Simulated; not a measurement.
# CaAgSi, a composed functional: a self-consistent calculation at fixed positions

Program: an electronic-structure code (development build), plane waves with its own PAW datasets. The cell is a known structure type with other elements put in, at an estimated volume. It was generated, and needn't be a real material.

## Input

Lengths are in Å, energies in eV and positions fractional. Keys for the starting density, mixing and convergence are left out.

```yaml
crystal:
  lattice:
    - [0.0, 3.214455, 3.214455]
    - [3.214455, 0.0, 3.214455]
    - [3.214455, 3.214455, 0.0]
  atoms:
    - { symbol: Ca, position: [0.0, 0.0, 0.0] }
    - { symbol: Ag, position: [0.25, 0.25, 0.25] }
    - { symbol: Si, position: [0.5, 0.5, 0.5] }
kpoints:
  mp_grid: { grid: [3, 3, 3], shift: [0, 0, 0] }
magnetization:
  spin_polarized: false
scf:
  occupations: { method: fermi_dirac }
hamiltonian:
  pseudopotentials: { kind: paw }
  xc:
    exchange: pbe
    correlation: pbe
    exx: { coeff: 0.453, omega: 0.177 }
basis:
  ecutwfc: 420
```

## Result

The hybrid ran on the mesh above. Its free energy and density were then corrected to a 5×5×5 mesh, by adding the change that a PBE run showed between the two meshes.

- Free energy: -10051.4847 eV per cell, -3350.4949 eV per atom (its zero depends on the PAW datasets)
- Valence electrons: 33
- k-points at the start of the run: 4
- Spin: not polarised

Electrons near each atom are the smooth valence density's integral over a sphere (radii in Å: Ca 1.40, Ag 1.40, Si 1.40). The spheres may overlap, only waves up to 11 Å⁻¹ are summed, and the values aren't ionic charges.

| Atom | Electrons |
|---|---|
| Ca 1 | 8.50 |
| Ag 2 | 18.29 |
| Si 3 | 3.07 |

Long-wave Fourier components of the smooth valence density, as the integral over the cell of the density times exp(-iG·r), in electrons:

| h k l | d, Å | Re | Im |
|---|---|---|---|
| 0 1 0 | 3.712 | 4.78 | -14.4 |
| 1 0 0 | 3.712 | 4.78 | -14.4 |
| 0 0 1 | 3.712 | 4.78 | -14.4 |
| 1 1 1 | 3.712 | 4.78 | 14.4 |
| 1 1 0 | 3.215 | -6.15 | 0.00 |
| 0 1 1 | 3.215 | -6.15 | 0.00 |
| 1 0 1 | 3.215 | -6.15 | 0.00 |
| 1 -1 0 | 2.273 | 14.2 | 0.00 |
| 0 1 -1 | 2.273 | 14.2 | 0.00 |
| 1 0 -1 | 2.273 | 14.2 | 0.00 |
| 1 2 1 | 2.273 | 14.2 | 0.00 |
| 2 1 1 | 2.273 | 14.2 | 0.00 |
| 1 1 2 | 2.273 | 14.2 | 0.00 |
| 1 -1 1 | 1.938 | 3.51 | -7.94 |

This state isn't known to be the ground state.
